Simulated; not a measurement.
# Fe2AsSbMn2, PBE: a self-consistent calculation at fixed positions

Program: an electronic-structure code (development build), plane waves with its own PAW datasets. The cell is a crystal's, with a point defect. It was generated, and needn't be a real material.

## Input

Lengths are in Å, energies in eV and positions fractional. Keys for the starting density, mixing and convergence are left out.

```yaml
crystal:
  lattice:
    - [3.826707, 0.045409, -0.063509]
    - [0.045409, 3.704641, -0.003033]
    - [-0.101717, -0.004857, 6.157051]
  atoms:
    - { symbol: Fe, position: [0.957187, 0.999262, 0.999639] }
    - { symbol: Fe, position: [0.537014, 0.418382, 0.973824] }
    - { symbol: As, position: [0.933397, 0.482231, 0.752155] }
    - { symbol: Sb, position: [0.461542, 0.985566, 0.235955] }
    - { symbol: Mn, position: [0.062664, 0.48508, 0.329192] }
    - { symbol: Mn, position: [0.58137, 0.938723, 0.700829] }
kpoints:
  mp_grid: { grid: [5, 5, 3], shift: [0.0, 0.5, 0.5] }
magnetization:
  spin_polarized: false
scf:
  occupations: { method: fermi_dirac }
  lower_state_search: "off"
hamiltonian:
  pseudopotentials: { kind: paw }
  xc: pbe
basis:
  ecutwfc: 420
```

## Result

- Free energy: -28095.0896 eV per cell, -4682.5149 eV per atom (its zero depends on the PAW datasets)
- Energy extrapolated to zero smearing: -28094.8897 eV per cell
- Valence electrons: 92
- k-points at the start of the run: 38
- Spin: not polarised

Electrons near each atom are the smooth valence density's integral over a sphere (radii in Å: Fe 1.40, As 1.40, Sb 1.40, Mn 1.40). The spheres may overlap, only waves up to 11 Å⁻¹ are summed, and the values aren't ionic charges.

| Atom | Electrons |
|---|---|
| Fe 1 | 16.50 |
| Fe 2 | 16.61 |
| As 3 | 14.85 |
| Sb 4 | 13.68 |
| Mn 5 | 14.50 |
| Mn 6 | 14.83 |

Long-wave Fourier components of the smooth valence density, as its integral over the cell times exp(-iG·r), in electrons:

| h k l | d, Å | Re | Im |
|---|---|---|---|
| 0 0 1 | 6.154 | 19.8 | 3.97 |
| 1 0 0 | 3.824 | 0.76 | 9.85 |
| 0 1 0 | 3.704 | -0.12 | -3.25 |
| 1 0 -1 | 3.297 | 13.5 | 7.28 |
| 1 0 1 | 3.201 | -18.3 | 5.09 |
| 0 1 -1 | 3.175 | 6.27 | -4.14 |
| 0 1 1 | 3.172 | 2.63 | -8.68 |
| 0 0 2 | 3.077 | -10.9 | 5.27 |
| 1 1 0 | 2.693 | -13.9 | 2.70 |
| 1 -1 0 | 2.629 | -12.8 | 3.56 |
| 1 1 -1 | 2.489 | 22.7 | 3.46 |
| 1 1 1 | 2.446 | 27.9 | 3.64 |
| 1 -1 -1 | 2.437 | 21.8 | -10.3 |
| 1 0 -2 | 2.437 | -2.85 | -8.36 |

This state isn't known to be the ground state.
